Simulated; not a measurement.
# AsLu, PBE: a self-consistent calculation at fixed positions

Program: an electronic-structure code (development build), plane waves with its own PAW datasets. The cell is a crystal's, with a point defect. It was generated, and needn't be a real material.

## Input

Lengths are in Å, energies in eV and positions fractional. Keys for the starting density, mixing and convergence are left out.

```yaml
crystal:
  lattice:
    - [-0.007193, 2.691928, 2.688745]
    - [2.73031, -0.031702, 2.713254]
    - [2.715883, 2.702009, -0.017275]
  atoms:
    - { symbol: As, position: [0.509772, 0.506393, 0.454301] }
    - { symbol: Lu, position: [0.010766, 0.977162, 0.972297] }
kpoints:
  mp_grid: { grid: [6, 6, 6], shift: [0.5, 0.5, 0.0] }
magnetization:
  spin_polarized: false
scf:
  occupations: { method: fermi_dirac, width: 0.0703 }
  lower_state_search: "off"
hamiltonian:
  pseudopotentials: { kind: paw }
  xc: pbe
basis:
  ecutwfc: 420
```

## Result

- Free energy: -19591.1433 eV per cell, -9795.5716 eV per atom (its zero depends on the PAW datasets)
- Energy extrapolated to zero smearing: -19591.1418 eV per cell
- Valence electrons: 40
- k-points at the start of the run: 108
- Spin: not polarised

Electrons near each atom are the smooth valence density's integral over a sphere (radii in Å: As 1.40, Lu 1.40). The spheres may overlap, only waves up to 11 Å⁻¹ are summed, and the values aren't ionic charges.

| Atom | Electrons |
|---|---|
| As 1 | 14.52 |
| Lu 2 | 23.11 |

Long-wave Fourier components of the smooth valence density, as its integral over the cell times exp(-iG·r), in electrons:

| h k l | d, Å | Re | Im |
|---|---|---|---|
| 0 1 0 | 3.164 | 7.04 | 2.97 |
| 0 0 1 | 3.142 | 7.36 | 0.09 |
| 1 0 0 | 3.126 | 7.16 | -0.55 |
| 1 1 1 | 3.115 | 6.80 | 2.43 |
| 0 1 1 | 2.727 | 24.6 | 7.37 |
| 1 0 1 | 2.712 | 25.2 | 3.83 |
| 1 1 0 | 2.709 | 25.4 | 0.26 |
| 0 1 -1 | 1.932 | 18.6 | -2.58 |
| 1 -1 0 | 1.931 | 18.7 | -2.67 |
| 1 2 1 | 1.924 | 17.9 | 5.60 |
| 1 0 -1 | 1.919 | 18.1 | -5.20 |
| 1 1 2 | 1.915 | 17.0 | 8.02 |
| 2 1 1 | 1.902 | 18.4 | 2.99 |
| 0 2 1 | 1.650 | 3.34 | 3.27 |

This state isn't known to be the ground state.
